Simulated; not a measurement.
# SeSc, PBE: a self-consistent calculation at fixed positions

Program: an electronic-structure code (development build), plane waves with its own PAW datasets. The cell is strained, with displaced atoms. It was generated, and needn't be a real material.

## Input

Lengths are in Å, energies in eV and positions fractional. Keys for the starting density, mixing and convergence are left out.

```yaml
crystal:
  lattice:
    - [-0.00511, 2.684334, 2.645257]
    - [2.654461, 0.043766, 2.596381]
    - [2.665687, 2.646684, 0.032541]
  atoms:
    - { symbol: Se, position: [0.517314, 0.497989, 0.497421] }
    - { symbol: Sc, position: [0.043876, 0.968438, 0.050917] }
kpoints:
  mp_grid: { grid: [6, 6, 6], shift: [0.5, 0.0, 0.0] }
magnetization:
  spin_polarized: false
scf:
  occupations: { method: fermi_dirac }
  lower_state_search: "off"
hamiltonian:
  pseudopotentials: { kind: paw }
  xc: pbe
basis:
  ecutwfc: 420
```

## Result

- Free energy: -7607.7388 eV per cell, -3803.8694 eV per atom (its zero depends on the PAW datasets)
- Energy extrapolated to zero smearing: -7607.7230 eV per cell
- Valence electrons: 27
- k-points at the start of the run: 108
- Spin: not polarised

Electrons near each atom are the smooth valence density's integral over a sphere (radii in Å: Se 1.40, Sc 1.40). The spheres may overlap, only waves up to 11 Å⁻¹ are summed, and the values aren't ionic charges.

| Atom | Electrons |
|---|---|
| Se 1 | 15.43 |
| Sc 2 | 9.85 |

Long-wave Fourier components of the smooth valence density, as the integral over the cell of the density times exp(-iG·r), in electrons:

| h k l | d, Å | Re | Im |
|---|---|---|---|
| 1 0 0 | 3.080 | -4.80 | -0.58 |
| 1 1 1 | 3.072 | -5.09 | -1.66 |
| 0 0 1 | 3.021 | -4.91 | -2.23 |
| 0 1 0 | 3.004 | -4.70 | 1.13 |
| 0 1 1 | 2.663 | 15.7 | -0.41 |
| 1 0 1 | 2.643 | 14.6 | -4.11 |
| 1 1 0 | 2.604 | 15.4 | -1.38 |
| 2 1 1 | 1.884 | 10.1 | -3.69 |
| 1 1 2 | 1.878 | 10.1 | -2.90 |
| 1 -1 0 | 1.873 | 10.5 | -2.56 |
| 1 0 -1 | 1.867 | 10.9 | -0.74 |
| 1 2 1 | 1.856 | 10.8 | -1.20 |
| 0 1 -1 | 1.827 | 10.2 | 1.72 |
| 1 -1 -1 | 1.607 | -3.23 | 0.37 |

This state isn't known to be the ground state.
